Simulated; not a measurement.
# PbCsBr3, a composed functional: a self-consistent calculation at fixed positions

Program: an electronic-structure code (development build), plane waves with its own PAW datasets. The cell is strained, with displaced atoms. It was generated, and needn't be a real material.

## Input

Lengths are in Å, energies in eV and positions fractional. Keys for the starting density, mixing and convergence are left out.

```yaml
crystal:
  lattice:
    - [5.734589, 0.118003, 0.041431]
    - [0.118003, 5.70724, 0.257254]
    - [0.041431, 0.257254, 5.758677]
  atoms:
    - { symbol: Pb, position: [0.488824, 0.532098, 0.516212] }
    - { symbol: Cs, position: [0.989598, 0.978281, 0.991628] }
    - { symbol: Br, position: [0.973234, 0.515624, 0.51349] }
    - { symbol: Br, position: [0.480362, 0.001579, 0.505513] }
    - { symbol: Br, position: [0.508591, 0.47343, 0.975805] }
kpoints:
  mp_grid: { grid: [3, 3, 3], shift: [0.5, 0.0, 0.5] }
magnetization:
  spin_polarized: false
scf:
  occupations: { method: fermi_dirac, width: 0.0131 }
  lower_state_search: "off"
hamiltonian:
  pseudopotentials: { kind: paw }
  xc: { exchange: r2scan, correlation: pbe }
basis:
  ecutwfc: 500
```

## Result

- Free energy: -25988.9748 eV per cell, -5197.7950 eV per atom (its zero depends on the PAW datasets)
- Energy extrapolated to zero smearing: -25988.9748 eV per cell
- Valence electrons: 44
- k-points at the start of the run: 14
- Spin: not polarised

Electrons near each atom are the smooth valence density's integral over a sphere (radii in Å: Pb 1.40, Cs 1.40, Br 1.40). The spheres may overlap, only waves up to 11 Å⁻¹ are summed, and the values aren't ionic charges.

| Atom | Electrons |
|---|---|
| Pb 1 | 11.96 |
| Cs 2 | 6.68 |
| Br 3 | 6.18 |
| Br 4 | 6.17 |
| Br 5 | 6.18 |

Long-wave Fourier components of the smooth valence density, as its integral over the cell times exp(-iG·r), in electrons:

| h k l | d, Å | Re | Im |
|---|---|---|---|
| 0 0 1 | 5.741 | -10.6 | 2.99 |
| 1 0 0 | 5.731 | -10.6 | 0.17 |
| 0 1 0 | 5.687 | -10.3 | 2.66 |
| 0 1 1 | 4.233 | 9.72 | -4.03 |
| 1 1 0 | 4.120 | 9.72 | -0.59 |
| 1 0 1 | 4.080 | 9.79 | -0.13 |
| 1 0 -1 | 4.032 | 9.80 | 2.16 |
| 1 -1 0 | 3.958 | 9.36 | -0.46 |
| 0 1 -1 | 3.871 | 9.41 | -0.79 |
| 1 1 1 | 3.470 | 6.34 | 4.10 |
| 1 -1 -1 | 3.344 | 5.83 | -2.94 |
| 1 1 -1 | 3.237 | 5.20 | 1.62 |
| 1 -1 1 | 3.179 | 5.10 | -0.74 |
| 0 0 2 | 2.870 | 17.5 | -0.88 |

This state isn't known to be the ground state.
